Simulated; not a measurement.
# Ca2Ni2Ge2H2, PBE with spin-orbit coupling: a self-consistent calculation at fixed positions

Program: an electronic-structure code (development build), plane waves with its own PAW datasets. The cell is strained, with displaced atoms. It was generated, and needn't be a real material.

## Input

Lengths are in Å, energies in eV and positions fractional. Keys for the starting density, mixing and convergence are left out.

```yaml
crystal:
  lattice:
    - [3.998307, -0.036563, 0.059146]
    - [-0.036563, 3.852456, -0.109091]
    - [0.114708, -0.211573, 7.696487]
  atoms:
    - { symbol: Ca, position: [0.254144, 0.258236, 0.145113] }
    - { symbol: Ca, position: [0.770071, 0.759184, 0.847987] }
    - { symbol: Ni, position: [0.747728, 0.259074, 0.503609], spin: 2, spin_axis: [0.0149, -0.02748, 0.99951] }
    - { symbol: Ni, position: [0.236065, 0.747946, 0.492884], spin: 2, spin_axis: [0.0149, -0.02748, 0.99951] }
    - { symbol: Ge, position: [0.250216, 0.236888, 0.661881] }
    - { symbol: Ge, position: [0.762188, 0.747903, 0.339676] }
    - { symbol: H, position: [0.748488, 0.239275, 0.997674] }
    - { symbol: H, position: [0.256947, 0.74567, 0.999683] }
kpoints:
  mp_grid: { grid: [5, 5, 3], shift: [0.5, 0.5, 0.5] }
magnetization:
  noncollinear: true
  spin_orbit: true
scf:
  occupations: { method: gaussian, width: 0.0273 }
hamiltonian:
  pseudopotentials: { kind: paw_fr }
  xc: pbe
basis:
  ecutwfc: 420
```

## Result

- Free energy: -23939.6955 eV per cell, -2992.4619 eV per atom (its zero depends on the PAW datasets)
- Energy extrapolated to zero smearing: -23939.6951 eV per cell
- Valence electrons: 86
- k-points at the start of the run: 75
- Spin: spinor wavefunctions, with every site's spin moment under 0.01 μB

Electrons near each atom are the smooth valence density's integral over a sphere (radii in Å: Ca 1.40, Ni 1.38, Ge 1.40, H 0.66). The spheres may overlap, only waves up to 11 Å⁻¹ are summed, and the values aren't ionic charges.

| Atom | Electrons |
|---|---|
| Ca 1 | 8.51 |
| Ca 2 | 8.51 |
| Ni 3 | 17.90 |
| Ni 4 | 17.93 |
| Ge 5 | 13.26 |
| Ge 6 | 13.27 |
| H 7 | 0.67 |
| H 8 | 0.67 |

Long-wave Fourier components of the smooth valence density, as its integral over the cell times exp(-iG·r), in electrons:

| h k l | d, Å | Re | Im |
|---|---|---|---|
| 0 0 1 | 7.685 | -35.6 | -0.06 |
| 1 0 0 | 3.997 | 2.61 | -0.03 |
| 0 1 0 | 3.848 | -0.22 | 0.06 |
| 0 0 2 | 3.842 | 18.2 | 0.61 |
| 1 0 1 | 3.588 | 5.50 | -0.35 |
| 0 1 -1 | 3.519 | -7.95 | -1.75 |
| 1 0 -1 | 3.505 | -7.84 | -0.42 |
| 0 1 1 | 3.367 | 9.21 | 1.04 |
| 1 0 2 | 2.811 | -24.6 | 1.37 |
| 0 1 -2 | 2.797 | 27.3 | -0.08 |
| 1 -1 0 | 2.796 | 1.31 | -3.68 |
| 1 1 0 | 2.748 | -1.16 | 1.99 |
| 1 0 -2 | 2.731 | 24.9 | -1.65 |
| 1 -1 1 | 2.680 | 21.0 | 3.14 |

This state isn't known to be the ground state.
